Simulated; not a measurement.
# Se2Ho2, PBE +U: a self-consistent calculation at fixed positions

Program: an electronic-structure code (development build), plane waves with its own PAW datasets. The cell matches entry 1538304 of the Crystallography Open Database, at 1.020 times its volume per atom.

## Input

Lengths are in Å, energies in eV and positions fractional. Keys for the starting density, mixing and convergence are left out.

```yaml
crystal:
  lattice:
    - [2.85151458, 2.85151458, 5.70302917]
    - [-2.85151458, 2.85151458, 0.0]
    - [2.85151458, 2.85151458, 0.0]
  atoms:
    - { symbol: Se, position: [0.0, 0.5, 0.5] }
    - { symbol: Se, position: [0.5, 0.0, 0.5] }
    - { symbol: Ho, position: [0.0, 0.0, 0.0], spin: 4.0 }
    - { symbol: Ho, position: [0.5, 0.5, 0.0], spin: -4.0 }
kpoints:
  mp_grid: { grid: [3, 5, 6], shift: [0.5, 0.0, 0.0] }
magnetization:
  spin_polarized: true
scf:
  occupations: { method: fermi_dirac }
hamiltonian:
  pseudopotentials: { kind: paw }
  xc: pbe
  hubbard:
    projectors: all-electron-ortho-atomic
    sites: [{ species: Ho, l: f, u: 5.16, j: 0.41 }]
basis:
  ecutwfc: 420
```

## Result

- Free energy: -33584.2382 eV per cell, -8396.0596 eV per atom (its zero depends on the PAW datasets)
- Energy extrapolated to zero smearing: -33584.2130 eV per cell
- Valence electrons: 74
- k-points at the start of the run: 46 (the crystal's symmetry wasn't imposed)
- Spin: collinear
- Total spin moment of the cell: about 0.1 μB

Electrons near each atom are the smooth valence density's integral over a sphere (radii in Å: Se 1.40, Ho 1.40). The spheres may overlap, only waves up to 11 Å⁻¹ are summed, and the values aren't ionic charges. The spin moments are the program's own, from other spheres that don't overlap.

| Atom | Electrons | Spin moment, μB |
|---|---|---|
| Se 1 | 15.25 | 0.00 |
| Se 2 | 15.25 | 0.01 |
| Ho 3 | 19.01 | 3.12 |
| Ho 4 | 19.03 | -3.07 |

Long-wave Fourier components of the smooth valence density, as its integral over the cell times exp(-iG·r), in electrons:

| h k l | d, Å | Re | Im |
|---|---|---|---|
| 1 1 0 | 3.293 | 5.81 | 0.00 |
| 1 -1 0 | 3.293 | 5.81 | 0.00 |
| 2 0 1 | 3.293 | 5.80 | 0.00 |
| 0 0 1 | 3.293 | 5.80 | 0.00 |
| 2 0 0 | 2.852 | 47.6 | 0.00 |
| 1 1 1 | 2.852 | 47.6 | 0.00 |
| 1 -1 1 | 2.852 | 47.6 | 0.00 |
| 3 1 1 | 2.016 | 34.8 | 0.00 |
| 1 -1 -1 | 2.016 | 34.8 | 0.00 |
| 3 -1 1 | 2.016 | 34.8 | 0.00 |
| 1 1 -1 | 2.016 | 34.8 | 0.00 |
| 0 2 0 | 2.016 | 34.8 | 0.00 |
| 2 0 2 | 2.016 | 34.8 | 0.00 |
| 3 -1 0 | 1.720 | 2.34 | 0.00 |

This state isn't known to be the ground state. An open f shell has many self-consistent states, and a run often ends in a higher one.
